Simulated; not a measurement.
# Rb, PBE: a self-consistent calculation at fixed positions

Program: an electronic-structure code (development build), plane waves with its own PAW datasets. The system is an isolated atom, molecule or cluster in a periodic box.

## Input

Lengths are in Å, energies in eV and positions fractional. Keys for the starting density, mixing and convergence are left out.

```yaml
crystal:
  lattice:
    - [8.859698, 0.0, 0.0]
    - [0.0, 5.538671, 0.0]
    - [0.0, 0.0, 5.87669]
  atoms:
    - { symbol: Rb, position: [0.862552, 0.492105, 0.072969] }
kpoints:
  mp_grid: { grid: [1, 1, 1], shift: [0.0, 0.0, 0.0] }
magnetization:
  spin_polarized: false
scf:
  occupations: { method: fermi_dirac }
  lower_state_search: "off"
hamiltonian:
  pseudopotentials: { kind: paw }
  xc: pbe
basis:
  ecutwfc: 420
```

## Result

- Free energy: -3267.5463 eV per cell, -3267.5463 eV per atom (its zero depends on the PAW datasets)
- Energy extrapolated to zero smearing: -3267.4770 eV per cell
- Valence electrons: 9
- k-points at the start of the run: 1
- Spin: not polarised

Electrons near each atom are the smooth valence density's integral over a sphere (radii in Å: Rb 1.40). The spheres may overlap, only waves up to 11 Å⁻¹ are summed, and the values aren't ionic charges.

| Atom | Electrons |
|---|---|
| Rb 1 | 7.42 |

Long-wave Fourier components of the smooth valence density, as its integral over the cell times exp(-iG·r), in electrons:

| h k l | d, Å | Re | Im |
|---|---|---|---|
| 1 0 0 | 8.860 | 5.15 | 6.02 |
| 0 0 1 | 5.877 | 6.10 | -3.01 |
| 0 1 0 | 5.539 | -6.61 | -0.33 |
| 1 0 1 | 4.897 | 5.78 | 2.48 |
| 1 0 -1 | 4.897 | 1.55 | 6.09 |
| 1 1 0 | 4.697 | -3.75 | -4.85 |
| 1 -1 0 | 4.697 | -4.21 | -4.46 |
| 2 0 0 | 4.430 | -0.94 | 5.96 |
| 0 1 1 | 4.031 | -5.10 | 2.21 |
| 0 1 -1 | 4.031 | -4.85 | -2.70 |
| 1 1 1 | 3.669 | -4.64 | -2.27 |
| 1 1 -1 | 3.669 | -1.02 | -5.06 |
| 1 -1 1 | 3.669 | -4.84 | -1.80 |
| 1 -1 -1 | 3.669 | -1.52 | -4.94 |

This state isn't known to be the ground state.
